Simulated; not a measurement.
# Al17N18, PBE: a self-consistent calculation at fixed positions

Program: an electronic-structure code (development build), plane waves with its own PAW datasets. The cell is a crystal's, with a point defect. It was generated, and needn't be a real material.

## Input

Lengths are in Å, energies in eV and positions fractional. Keys for the starting density, mixing and convergence are left out.

```yaml
crystal:
  lattice:
    - [9.24878779, 0.0, 0.0]
    - [-4.6243939, 8.00968518, 0.0]
    - [0.0, 0.0, 4.97893076]
  atoms:
    - { symbol: Al, position: [0.111111111, 0.222222222, 0.0] }
    - { symbol: Al, position: [0.111111111, 0.555555556, 0.0] }
    - { symbol: Al, position: [0.444444444, 0.888888889, 0.0] }
    - { symbol: Al, position: [0.444444444, 0.222222222, 0.0] }
    - { symbol: Al, position: [0.444444444, 0.555555556, 0.0] }
    - { symbol: Al, position: [0.777777778, 0.888888889, 0.0] }
    - { symbol: Al, position: [0.777777778, 0.222222222, 0.0] }
    - { symbol: Al, position: [0.777777778, 0.555555556, 0.0] }
    - { symbol: Al, position: [0.222222222, 0.777777778, 0.5] }
    - { symbol: Al, position: [0.222222222, 0.111111111, 0.5] }
    - { symbol: Al, position: [0.222222222, 0.444444444, 0.5] }
    - { symbol: Al, position: [0.555555556, 0.777777778, 0.5] }
    - { symbol: Al, position: [0.555555556, 0.111111111, 0.5] }
    - { symbol: Al, position: [0.555555556, 0.444444444, 0.5] }
    - { symbol: Al, position: [0.888888889, 0.777777778, 0.5] }
    - { symbol: Al, position: [0.888888889, 0.111111111, 0.5] }
    - { symbol: Al, position: [0.888888889, 0.444444444, 0.5] }
    - { symbol: "N", position: [0.111111111, 0.888888889, 0.405920989], spin: 0.5 }
    - { symbol: "N", position: [0.111111111, 0.222222222, 0.379] }
    - { symbol: "N", position: [0.111111111, 0.555555556, 0.379] }
    - { symbol: "N", position: [0.444444444, 0.888888889, 0.379] }
    - { symbol: "N", position: [0.444444444, 0.222222222, 0.379] }
    - { symbol: "N", position: [0.444444444, 0.555555556, 0.379] }
    - { symbol: "N", position: [0.777777778, 0.888888889, 0.379] }
    - { symbol: "N", position: [0.777777778, 0.222222222, 0.379] }
    - { symbol: "N", position: [0.777777778, 0.555555556, 0.379] }
    - { symbol: "N", position: [0.230147778, 0.769852222, 0.87036907], spin: 0.5 }
    - { symbol: "N", position: [0.230147778, 0.126962222, 0.87036907], spin: 0.5 }
    - { symbol: "N", position: [0.222222222, 0.444444444, 0.879] }
    - { symbol: "N", position: [0.555555556, 0.777777778, 0.879] }
    - { symbol: "N", position: [0.555555556, 0.111111111, 0.879] }
    - { symbol: "N", position: [0.555555556, 0.444444444, 0.879] }
    - { symbol: "N", position: [0.873037778, 0.769852222, 0.87036907], spin: 0.5 }
    - { symbol: "N", position: [0.888888889, 0.111111111, 0.879] }
    - { symbol: "N", position: [0.888888889, 0.444444444, 0.879] }
kpoints:
  mp_grid: { grid: [3, 3, 4], shift: [0.0, 0.0, 0.5] }
magnetization:
  spin_polarized: true
scf:
  occupations: { method: fermi_dirac, width: 0.09 }
hamiltonian:
  pseudopotentials: { kind: paw }
  xc: pbe
basis:
  ecutwfc: 420
total_charge: -1
```

## Result

- Free energy: -16082.0044 eV per cell, -459.4858 eV per atom (its zero depends on the PAW datasets)
- Energy extrapolated to zero smearing: -16081.9655 eV per cell
- Valence electrons: 142
- k-points at the start of the run: 8
- Spin: collinear
- Total spin moment of the cell: about 2.0 μB

Electrons near each atom are the smooth valence density's integral over a sphere (radii in Å: Al 1.40, N 1.02). The spheres may overlap, only waves up to 11 Å⁻¹ are summed, and the values aren't ionic charges. The spin moments are the program's own, from other spheres that don't overlap.

| Atom | Electrons | Spin moment, μB |
|---|---|---|
| Al 1 | 3.64 | 0.00 |
| Al 2 | 3.64 | 0.00 |
| Al 3 | 3.64 | 0.00 |
| Al 4 | 3.64 | 0.00 |
| Al 5 | 3.56 | 0.00 |
| Al 6 | 3.64 | 0.00 |
| Al 7 | 3.58 | 0.00 |
| Al 8 | 3.64 | 0.00 |
| Al 9 | 3.68 | 0.00 |
| Al 10 | 3.68 | 0.00 |
| Al 11 | 3.56 | 0.00 |
| Al 12 | 3.56 | 0.00 |
| Al 13 | 3.56 | 0.00 |
| Al 14 | 3.56 | 0.00 |
| Al 15 | 3.68 | 0.00 |
| Al 16 | 3.56 | 0.00 |
| Al 17 | 3.56 | 0.00 |
| N 18 | 5.00 | 0.39 |
| N 19 | 5.21 | 0.00 |
| N 20 | 5.21 | 0.00 |
| N 21 | 5.21 | 0.00 |
| N 22 | 5.21 | 0.00 |
| N 23 | 5.22 | 0.00 |
| N 24 | 5.21 | 0.00 |
| N 25 | 5.22 | 0.00 |
| N 26 | 5.21 | 0.00 |
| N 27 | 5.04 | 0.29 |
| N 28 | 5.04 | 0.29 |
| N 29 | 5.21 | 0.04 |
| N 30 | 5.21 | 0.04 |
| N 31 | 5.21 | 0.00 |
| N 32 | 5.21 | 0.04 |
| N 33 | 5.04 | 0.29 |
| N 34 | 5.21 | 0.00 |
| N 35 | 5.21 | 0.00 |

Long-wave Fourier components of the smooth valence density, as its integral over the cell times exp(-iG·r), in electrons:

| h k l | d, Å | Re | Im |
|---|---|---|---|
| 1 -1 0 | 8.010 | -0.22 | 3.03 |
| 0 1 0 | 8.010 | -2.52 | -1.70 |
| 1 0 0 | 8.010 | -2.52 | 1.70 |
| 0 0 1 | 4.979 | -2.47 | 1.19 |
| 1 -2 0 | 4.624 | 1.26 | 2.18 |
| 2 -1 0 | 4.624 | 1.26 | 2.18 |
| 1 1 0 | 4.624 | -2.52 | 0.00 |
| 1 -1 1 | 4.229 | 0.04 | 2.69 |
| 1 -1 -1 | 4.229 | -0.59 | 2.05 |
| 0 1 1 | 4.229 | -2.35 | -1.31 |
| 0 1 -1 | 4.229 | -1.48 | -1.54 |
| 1 0 1 | 4.229 | -1.48 | 1.54 |
| 1 0 -1 | 4.229 | -2.35 | 1.31 |
| 2 -2 0 | 4.005 | 2.34 | -0.19 |

This state isn't known to be the ground state.
